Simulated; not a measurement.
# C4Ir2Li, HSE06: a self-consistent calculation at fixed positions

Program: an electronic-structure code (development build), plane waves with its own PAW datasets. The system is an isolated atom, molecule or cluster in a periodic box.

## Input

Lengths are in Å, energies in eV and positions fractional. Keys for the starting density, mixing and convergence are left out.

```yaml
crystal:
  lattice:
    - [15.742795, 0.0, 0.0]
    - [0.0, 15.742795, 0.0]
    - [0.0, 0.0, 15.742795]
  atoms:
    - { symbol: C, position: [0.580882208, 0.470570932, 0.358204973] }
    - { symbol: Ir, position: [0.495250597, 0.570742952, 0.358204973], spin: 1 }
    - { symbol: C, position: [0.419117792, 0.612056835, 0.452734991] }
    - { symbol: Li, position: [0.5, 0.5, 0.5] }
    - { symbol: Ir, position: [0.504749403, 0.429257048, 0.641795027], spin: 1 }
    - { symbol: C, position: [0.580882208, 0.387943165, 0.547265009] }
    - { symbol: C, position: [0.419117792, 0.529429068, 0.641795027] }
kpoints:
  mp_grid: { grid: [1, 1, 1], shift: [0, 0, 0] }
magnetization:
  spin_polarized: true
scf:
  occupations: { method: fermi_dirac }
  lower_state_search: full
hamiltonian:
  pseudopotentials: { kind: paw }
  xc: hse06
total_charge: -1
basis:
  ecutwfc: 420
```

## Result

- Free energy: -25061.6577 eV per cell, -3580.2368 eV per atom (its zero depends on the PAW datasets)
- Valence electrons: 54
- Spin: collinear
- Total spin moment of the cell: about 0.0 μB

Electrons near each atom are the smooth valence density's integral over a sphere (radii in Å: C 1.06, Ir 1.40, Li 1.40). The spheres may overlap, only waves up to 11 Å⁻¹ are summed, and the values aren't ionic charges. The spin moments are the program's own, from other spheres that don't overlap.

| Atom | Electrons | Spin moment, μB |
|---|---|---|
| C 1 | 3.19 | -0.73 |
| Ir 2 | 15.88 | 0.49 |
| C 3 | 3.26 | -0.64 |
| Li 4 | 2.88 | 0.00 |
| Ir 5 | 15.88 | -0.49 |
| C 6 | 3.26 | 0.64 |
| C 7 | 3.19 | 0.73 |

Long-wave Fourier components of the smooth valence density, as its integral over the cell times exp(-iG·r), in electrons:

| h k l | d, Å | Re | Im |
|---|---|---|---|
| 0 0 1 | 15.743 | -36.9 | 0.00 |
| 0 1 0 | 15.743 | -47.3 | 0.00 |
| 1 0 0 | 15.743 | -50.5 | 0.00 |
| 0 1 1 | 11.132 | 43.2 | 0.00 |
| 0 1 -1 | 11.132 | 20.9 | 0.00 |
| 1 0 1 | 11.132 | 35.5 | 0.00 |
| 1 0 -1 | 11.132 | 33.2 | 0.00 |
| 1 1 0 | 11.132 | 48.1 | 0.00 |
| 1 -1 0 | 11.132 | 40.7 | 0.00 |
| 1 1 1 | 9.089 | -45.3 | 0.00 |
| 1 1 -1 | 9.089 | -20.7 | 0.00 |
| 1 -1 1 | 9.089 | -17.3 | 0.00 |
| 1 -1 -1 | 9.089 | -36.4 | 0.00 |
| 0 0 2 | 7.871 | 0.79 | 0.00 |

This state isn't known to be the ground state.
